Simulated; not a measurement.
# Zr6Rh2, r2SCAN: a self-consistent calculation at fixed positions

Program: an electronic-structure code (development build), plane waves with its own PAW datasets. The cell is a known structure type with other elements put in, at an estimated volume. It was generated, and needn't be a real material.

## Input

Lengths are in Å, energies in eV and positions fractional. Keys for the starting density, mixing and convergence are left out.

```yaml
crystal:
  lattice:
    - [3.283292, 0.0, 0.0]
    - [1.641646, -5.442031, 0.0]
    - [0.0, 0.0, -8.98638]
  atoms:
    - { symbol: Zr, position: [0.135, 0.73, 0.943] }
    - { symbol: Zr, position: [0.865, 0.27, 0.443] }
    - { symbol: Zr, position: [0.865, 0.27, 0.057] }
    - { symbol: Zr, position: [0.135, 0.73, 0.557] }
    - { symbol: Rh, position: [0.74, 0.52, 0.75] }
    - { symbol: Rh, position: [0.26, 0.48, 0.25] }
    - { symbol: Zr, position: [0.424, 0.152, 0.75] }
    - { symbol: Zr, position: [0.576, 0.848, 0.25] }
kpoints:
  mp_grid: { grid: [6, 4, 2], shift: [0.0, 0.0, 0.5] }
magnetization:
  spin_polarized: false
scf:
  occupations: { method: gaussian, width: 0.0851 }
  lower_state_search: "off"
hamiltonian:
  pseudopotentials: { kind: paw }
  xc: r2scan
basis:
  ecutwfc: 500
```

## Result

- Free energy: -38003.9000 eV per cell, -4750.4875 eV per atom (its zero depends on the PAW datasets)
- Energy extrapolated to zero smearing: -38003.8789 eV per cell
- Valence electrons: 106
- k-points at the start of the run: 14
- Spin: not polarised

Electrons near each atom are the smooth valence density's integral over a sphere (radii in Å: Zr 1.40, Rh 1.40). The spheres may overlap, only waves up to 11 Å⁻¹ are summed, and the values aren't ionic charges.

| Atom | Electrons |
|---|---|
| Zr 1 | 10.12 |
| Zr 2 | 10.12 |
| Zr 3 | 10.12 |
| Zr 4 | 10.12 |
| Rh 5 | 16.70 |
| Rh 6 | 16.70 |
| Zr 7 | 10.11 |
| Zr 8 | 10.11 |

Long-wave Fourier components of the smooth valence density, as the integral over the cell of the density times exp(-iG·r), in electrons:

| h k l | d, Å | Re | Im |
|---|---|---|---|
| 0 1 0 | 5.442 | -22.9 | 0.00 |
| 0 1 1 | 4.655 | -1.38 | 0.00 |
| 0 1 -1 | 4.655 | 1.38 | 0.00 |
| 0 0 2 | 4.493 | -18.8 | 0.00 |
| 0 1 2 | 3.465 | 13.2 | 0.00 |
| 0 1 -2 | 3.465 | 13.2 | 0.00 |
| 1 0 0 | 3.143 | 4.00 | 0.00 |
| 1 1 0 | 3.143 | 4.00 | 0.00 |
| 1 0 1 | 2.967 | -9.82 | 0.00 |
| 1 0 -1 | 2.967 | 9.82 | 0.00 |
| 1 1 1 | 2.967 | 9.83 | 0.00 |
| 1 1 -1 | 2.967 | -9.83 | 0.00 |
| 0 2 0 | 2.721 | -4.57 | 0.00 |
| 0 1 3 | 2.624 | -23.1 | 0.00 |

This state isn't known to be the ground state.
